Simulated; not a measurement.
# Cu2Te2, a composed functional: a self-consistent calculation at fixed positions

Program: an electronic-structure code (development build), plane waves with its own PAW datasets. The cell is strained, with displaced atoms. It was generated, and needn't be a real material.

## Input

Lengths are in Å, energies in eV and positions fractional. Keys for the starting density, mixing and convergence are left out.

```yaml
crystal:
  lattice:
    - [3.215659, -0.081901, -0.04695]
    - [-0.106224, 4.109205, 0.095057]
    - [-0.103512, 0.161588, 6.735487]
  atoms:
    - { symbol: Cu, position: [0.272906, 0.735377, 0.498721], spin: 1.0 }
    - { symbol: Cu, position: [0.774823, 0.204975, 0.561322], spin: 1.0 }
    - { symbol: Te, position: [0.203618, 0.220349, 0.222664], spin: 0.0 }
    - { symbol: Te, position: [0.742779, 0.806557, 0.770215], spin: 0.0 }
kpoints:
  mp_grid: { grid: [3, 3, 2], shift: [0, 0, 0] }
magnetization:
  spin_polarized: true
scf:
  occupations: { method: methfessel_paxton, width: 0.0226 }
hamiltonian:
  pseudopotentials: { kind: paw }
  xc:
    exchange: pbe
    correlation: pbe
    exx: [{ coeff: 0.292, omega: 1.192 }, { coeff: 0.114 }]
basis:
  ecutwfc: 420
```

## Result

The hybrid ran on the mesh above. Its free energy and density were then corrected to a 6×5×3 mesh, by adding the change that a PBE run showed between the two meshes.

- Free energy: -27215.5913 eV per cell, -6803.8978 eV per atom (its zero depends on the PAW datasets)
- Valence electrons: 70
- k-points at the start of the run: 10
- Spin: collinear
- Total spin moment of the cell: about 0.0 μB

Electrons near each atom are the smooth valence density's integral over a sphere (radii in Å: Cu 1.40, Te 1.40). The spheres may overlap, only waves up to 11 Å⁻¹ are summed, and the values aren't ionic charges. The spin moments are the program's own, from other spheres that don't overlap.

| Atom | Electrons | Spin moment, μB |
|---|---|---|
| Cu 1 | 18.82 | 0.02 |
| Cu 2 | 19.04 | 0.01 |
| Te 3 | 14.01 | 0.03 |
| Te 4 | 14.43 | 0.01 |

Long-wave Fourier components of the smooth valence density, as its integral over the cell times exp(-iG·r), in electrons:

| h k l | d, Å | Re | Im |
|---|---|---|---|
| 0 0 1 | 6.728 | -30.2 | 6.67 |
| 0 1 0 | 4.102 | 9.29 | 0.08 |
| 0 1 1 | 3.576 | -16.4 | 1.22 |
| 0 1 -1 | 3.433 | 12.2 | -5.48 |
| 0 0 2 | 3.364 | 6.67 | -11.3 |
| 1 0 0 | 3.212 | 2.57 | 0.41 |
| 1 0 -1 | 2.930 | 23.6 | 2.90 |
| 1 0 1 | 2.867 | -22.5 | -1.36 |
| 0 1 2 | 2.662 | -16.9 | 1.84 |
| 1 -1 0 | 2.593 | -9.84 | 13.0 |
| 0 1 -2 | 2.544 | 11.1 | 6.78 |
| 1 1 0 | 2.469 | 12.0 | -0.18 |
| 1 -1 -1 | 2.462 | 30.4 | -2.89 |
| 1 -1 1 | 2.378 | 21.3 | -12.4 |

This state isn't known to be the ground state.
